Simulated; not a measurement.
# Fe2Ag2S2O2, PBE: a self-consistent calculation at fixed positions

Program: an electronic-structure code (development build), plane waves with its own PAW datasets. The cell is a known structure type with other elements put in, at an estimated volume. It was generated, and needn't be a real material.

## Input

Lengths are in Å, energies in eV and positions fractional. Keys for the starting density, mixing and convergence are left out.

```yaml
crystal:
  lattice:
    - [1.800206, 3.118048, 0.0]
    - [-1.800206, 3.118048, 0.0]
    - [0.0, 0.0, 10.890771]
  atoms:
    - { symbol: Fe, position: [0.0, 0.0, 0.44016] }
    - { symbol: Fe, position: [0.0, 0.0, 0.94016] }
    - { symbol: Ag, position: [0.33333, 0.33334, 0.70707] }
    - { symbol: Ag, position: [0.66667, 0.66666, 0.20707] }
    - { symbol: S, position: [0.66667, 0.66666, 0.52821] }
    - { symbol: S, position: [0.33333, 0.33334, 0.02821] }
    - { symbol: O, position: [0.0, 0.0, 0.2756] }
    - { symbol: O, position: [0.0, 0.0, 0.7756] }
kpoints:
  mp_grid: { grid: [6, 6, 2], shift: [0.0, 0.0, 0.0] }
magnetization:
  spin_polarized: false
scf:
  occupations: { method: fermi_dirac }
  lower_state_search: "off"
hamiltonian:
  pseudopotentials: { kind: paw }
  xc: pbe
basis:
  ecutwfc: 420
```

## Result

- Free energy: -27077.4296 eV per cell, -3384.6787 eV per atom (its zero depends on the PAW datasets)
- Energy extrapolated to zero smearing: -27077.3037 eV per cell
- Valence electrons: 94
- k-points at the start of the run: 14
- Spin: not polarised

Electrons near each atom are the smooth valence density's integral over a sphere (radii in Å: Fe 1.40, Ag 1.40, S 1.32, O 0.95). The spheres may overlap, only waves up to 11 Å⁻¹ are summed, and the values aren't ionic charges.

| Atom | Electrons |
|---|---|
| Fe 1 | 16.12 |
| Fe 2 | 16.12 |
| Ag 3 | 18.04 |
| Ag 4 | 18.04 |
| S 5 | 5.41 |
| S 6 | 5.41 |
| O 7 | 5.62 |
| O 8 | 5.62 |

Long-wave Fourier components of the smooth valence density, as its integral over the cell times exp(-iG·r), in electrons:

| h k l | d, Å | Re | Im |
|---|---|---|---|
| 0 0 2 | 5.445 | -9.36 | 2.62 |
| 1 0 0 | 3.118 | 16.5 | 0.00 |
| 0 1 0 | 3.118 | 16.5 | 0.00 |
| 1 1 0 | 3.118 | 16.5 | 0.00 |
| 1 0 1 | 2.998 | 20.3 | 1.45 |
| 1 0 -1 | 2.998 | -20.3 | 1.45 |
| 0 1 1 | 2.998 | 20.3 | 1.45 |
| 0 1 -1 | 2.998 | -20.3 | 1.45 |
| 1 1 1 | 2.998 | -20.3 | -1.45 |
| 1 1 -1 | 2.998 | 20.3 | -1.45 |
| 0 0 4 | 2.723 | 22.6 | 34.5 |
| 0 1 2 | 2.706 | 15.9 | 23.9 |
| 0 1 -2 | 2.706 | 15.9 | -23.9 |
| 1 0 2 | 2.706 | 15.9 | 23.9 |

This state isn't known to be the ground state.
